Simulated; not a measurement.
# Ge2Fe4O8, PBE +U: a self-consistent calculation at fixed positions

Program: an electronic-structure code (development build), plane waves with its own PAW datasets. The cell matches entry 9009520 of the Crystallography Open Database, at 0.998 times its volume per atom.

## Input

Lengths are in Å, energies in eV and positions fractional. Keys for the starting density, mixing and convergence are left out.

```yaml
crystal:
  lattice:
    - [0.0, 4.20314741, 4.20314741]
    - [4.20314741, 0.0, 4.20314741]
    - [4.20314741, 4.20314741, 0.0]
  atoms:
    - { symbol: Ge, position: [0.125, 0.125, 0.125], spin: 0.0 }
    - { symbol: Ge, position: [0.875, 0.875, 0.875], spin: 0.0 }
    - { symbol: Fe, position: [0.5, 0.5, 0.5], spin: 4.0 }
    - { symbol: Fe, position: [0.0, 0.5, 0.5], spin: 4.0 }
    - { symbol: Fe, position: [0.5, 0.5, 0.0], spin: 4.0 }
    - { symbol: Fe, position: [0.5, 0.0, 0.5], spin: -4.0 }
    - { symbol: O, position: [0.2466, 0.2466, 0.2466], spin: 0.0 }
    - { symbol: O, position: [0.2398, 0.7534, 0.7534], spin: 0.0 }
    - { symbol: O, position: [0.2466, 0.2466, 0.7602], spin: 0.0 }
    - { symbol: O, position: [0.7534, 0.2398, 0.7534], spin: 0.0 }
    - { symbol: O, position: [0.7602, 0.2466, 0.2466], spin: 0.0 }
    - { symbol: O, position: [0.7534, 0.7534, 0.7534], spin: 0.0 }
    - { symbol: O, position: [0.2466, 0.7602, 0.2466], spin: 0.0 }
    - { symbol: O, position: [0.7534, 0.7534, 0.2398], spin: 0.0 }
kpoints:
  mp_grid: { grid: [4, 4, 4], shift: [0.0, 0.0, 0.0] }
magnetization:
  spin_polarized: true
scf:
  occupations: { method: fermi_dirac, width: 0.0491 }
hamiltonian:
  pseudopotentials: { kind: paw }
  xc: pbe
  hubbard:
    projectors: all-electron-ortho-atomic
    sites:
      - { species: Fe, l: d, u_eff: 1.84 }
      - { species: O, l: p, u_eff: 5.8 }
basis:
  ecutwfc: 420
```

## Result

- Free energy: -31030.6835 eV per cell, -2216.4774 eV per atom (its zero depends on the PAW datasets)
- Energy extrapolated to zero smearing: -31030.6835 eV per cell
- Valence electrons: 140
- k-points at the start of the run: 36 (the crystal's symmetry wasn't imposed)
- Spin: collinear
- Total spin moment of the cell: about 8.0 μB

Electrons near each atom are the smooth valence density's integral over a sphere (radii in Å: Ge 1.40, Fe 1.40, O 0.95). The spheres may overlap, only waves up to 11 Å⁻¹ are summed, and the values aren't ionic charges. The spin moments are the program's own, from other spheres that don't overlap.

| Atom | Electrons | Spin moment, μB |
|---|---|---|
| Ge 1 | 14.75 | 0.00 |
| Ge 2 | 14.75 | 0.00 |
| Fe 3 | 15.35 | 3.49 |
| Fe 4 | 15.35 | 3.49 |
| Fe 5 | 15.35 | 3.49 |
| Fe 6 | 15.35 | -3.47 |
| O 7 | 5.84 | 0.03 |
| O 8 | 5.84 | 0.03 |
| O 9 | 5.84 | 0.03 |
| O 10 | 5.84 | 0.09 |
| O 11 | 5.84 | 0.03 |
| O 12 | 5.84 | 0.03 |
| O 13 | 5.84 | 0.09 |
| O 14 | 5.84 | 0.03 |

Long-wave Fourier components of the smooth valence density, as its integral over the cell times exp(-iG·r), in electrons:

| h k l | d, Å | Re | Im |
|---|---|---|---|
| 0 0 1 | 4.853 | -9.60 | 0.00 |
| 0 1 0 | 4.853 | -9.62 | 0.00 |
| 1 0 0 | 4.853 | -9.60 | 0.00 |
| 1 1 1 | 4.853 | 9.60 | 0.00 |
| 0 1 1 | 4.203 | 0.04 | 0.00 |
| 1 0 1 | 4.203 | -0.04 | 0.00 |
| 1 1 0 | 4.203 | 0.04 | 0.00 |
| 0 1 -1 | 2.972 | 18.9 | 0.00 |
| 1 0 -1 | 2.972 | 18.9 | 0.00 |
| 1 1 2 | 2.972 | -18.9 | 0.00 |
| 1 2 1 | 2.972 | -18.9 | 0.00 |
| 1 -1 0 | 2.972 | 18.9 | 0.00 |
| 2 1 1 | 2.972 | -18.9 | 0.00 |
| 0 1 2 | 2.535 | -32.9 | 0.00 |

This state isn't known to be the ground state.
